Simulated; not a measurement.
# AsAg2Ca4, PBE: a self-consistent calculation at fixed positions

Program: an electronic-structure code (development build), plane waves with its own PAW datasets. The cell is a known structure type with other elements put in, at an estimated volume. It was generated, and needn't be a real material.

## Input

Lengths are in Å, energies in eV and positions fractional. Keys for the starting density, mixing and convergence are left out.

```yaml
crystal:
  lattice:
    - [0.0, 5.506605, 0.0]
    - [5.506605, 0.0, 0.0]
    - [2.753302, 2.753302, -5.506169]
  atoms:
    - { symbol: As, position: [0.0, 0.0, 0.0] }
    - { symbol: Ag, position: [0.5, 0.5, 0.0] }
    - { symbol: Ca, position: [0.37, 0.39, 0.74] }
    - { symbol: Ca, position: [0.61, 0.11, 0.26] }
    - { symbol: Ca, position: [0.89, 0.87, 0.74] }
    - { symbol: Ca, position: [0.13, 0.63, 0.26] }
    - { symbol: Ag, position: [0.75, 0.25, 0.5] }
kpoints:
  mp_grid: { grid: [4, 4, 3], shift: [0.0, 0.0, 0.0] }
magnetization:
  spin_polarized: false
scf:
  occupations: { method: tetrahedron }
  lower_state_search: "off"
hamiltonian:
  pseudopotentials: { kind: paw }
  xc: pbe
basis:
  ecutwfc: 420
```

## Result

- Free energy: -27297.5303 eV per cell, -3899.6472 eV per atom (its zero depends on the PAW datasets)
- Valence electrons: 93
- k-points at the start of the run: 26
- Spin: not polarised

Electrons near each atom are the smooth valence density's integral over a sphere (radii in Å: As 1.40, Ag 1.40, Ca 1.40). The spheres may overlap, only waves up to 11 Å⁻¹ are summed, and the values aren't ionic charges.

| Atom | Electrons |
|---|---|
| As 1 | 14.55 |
| Ag 2 | 18.46 |
| Ca 3 | 8.94 |
| Ca 4 | 8.94 |
| Ca 5 | 8.94 |
| Ca 6 | 8.94 |
| Ag 7 | 18.46 |

Long-wave Fourier components of the smooth valence density, as its integral over the cell times exp(-iG·r), in electrons:

| h k l | d, Å | Re | Im |
|---|---|---|---|
| 0 0 1 | 5.506 | 11.3 | 0.00 |
| 0 1 0 | 4.925 | -3.25 | -14.8 |
| 0 1 1 | 4.925 | -3.25 | 14.8 |
| 1 0 0 | 4.925 | -3.24 | 14.8 |
| 1 0 1 | 4.925 | -3.24 | -14.8 |
| 1 1 1 | 3.894 | 11.8 | 0.00 |
| 1 -1 0 | 3.894 | 11.8 | 0.00 |
| 1 1 0 | 3.179 | 36.9 | 23.4 |
| 1 1 2 | 3.179 | 36.9 | -23.4 |
| 1 -1 1 | 3.179 | 36.9 | 23.4 |
| 1 -1 -1 | 3.179 | 36.9 | -23.4 |
| 0 1 2 | 3.054 | -2.44 | -13.7 |
| 0 1 -1 | 3.054 | -2.44 | 13.7 |
| 1 0 2 | 3.054 | -2.44 | 13.7 |

This state isn't known to be the ground state.
